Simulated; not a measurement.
# TbPd2Yb2Si4, PBE: a self-consistent calculation at fixed positions

Program: an electronic-structure code (development build), plane waves with its own PAW datasets. The cell is a stack of two films. It was generated, and needn't be a real material.

## Input

Lengths are in Å, energies in eV and positions fractional. Keys for the starting density, mixing and convergence are left out.

```yaml
crystal:
  lattice:
    - [5.847667, 0.008998, -0.002845]
    - [1.40625, -3.802863, 0.002278]
    - [-0.004694, -0.00751, 9.64323]
  atoms:
    - { symbol: Tb, position: [0.064977, 0.789241, 0.200849] }
    - { symbol: Pd, position: [0.521748, 0.027402, 0.097017] }
    - { symbol: Pd, position: [0.669845, 0.501812, 0.31529] }
    - { symbol: Yb, position: [0.745969, 0.149565, 0.587028] }
    - { symbol: Yb, position: [0.160798, 0.464141, 0.840979] }
    - { symbol: Si, position: [0.171054, 0.478204, 0.553951] }
    - { symbol: Si, position: [0.560329, 0.730493, 0.810991] }
    - { symbol: Si, position: [0.341993, 0.834611, 0.633995] }
    - { symbol: Si, position: [0.693887, 0.196228, 0.891526] }
kpoints:
  mp_grid: { grid: [4, 5, 2], shift: [0.0, 0.0, 0.5] }
magnetization:
  spin_polarized: false
scf:
  occupations: { method: fermi_dirac }
  lower_state_search: "off"
hamiltonian:
  pseudopotentials: { kind: paw }
  xc: pbe
basis:
  ecutwfc: 420
```

## Result

- Free energy: -54019.0686 eV per cell, -6002.1187 eV per atom (its zero depends on the PAW datasets)
- Energy extrapolated to zero smearing: -54018.5012 eV per cell
- Valence electrons: 119
- k-points at the start of the run: 20
- Spin: not polarised

Electrons near each atom are the smooth valence density's integral over a sphere (radii in Å: Tb 1.40, Pd 1.40, Yb 1.40, Si 1.40). The spheres may overlap, only waves up to 11 Å⁻¹ are summed, and the values aren't ionic charges.

| Atom | Electrons |
|---|---|
| Tb 1 | 16.71 |
| Pd 2 | 17.15 |
| Pd 3 | 17.07 |
| Yb 4 | 22.04 |
| Yb 5 | 22.09 |
| Si 6 | 3.42 |
| Si 7 | 3.86 |
| Si 8 | 3.80 |
| Si 9 | 3.58 |

Long-wave Fourier components of the smooth valence density, as its integral over the cell times exp(-iG·r), in electrons:

| h k l | d, Å | Re | Im |
|---|---|---|---|
| 0 0 1 | 9.643 | 3.84 | -2.13 |
| 1 0 0 | 5.488 | -1.82 | 11.7 |
| 0 0 2 | 4.822 | -16.3 | -11.3 |
| 1 0 -1 | 4.772 | -12.2 | -33.8 |
| 1 0 1 | 4.767 | 10.8 | -18.7 |
| 0 1 0 | 3.805 | -4.65 | -6.77 |
| 1 1 0 | 3.802 | 4.00 | 26.5 |
| 1 0 -2 | 3.625 | -28.5 | 1.91 |
| 1 0 2 | 3.619 | 3.40 | 19.1 |
| 0 1 1 | 3.541 | 19.9 | 3.33 |
| 0 1 -1 | 3.538 | -20.5 | 18.1 |
| 1 1 1 | 3.537 | -41.3 | -0.26 |
| 1 1 -1 | 3.536 | -14.5 | 17.1 |
| 0 0 3 | 3.214 | -18.3 | 21.4 |

This state isn't known to be the ground state.
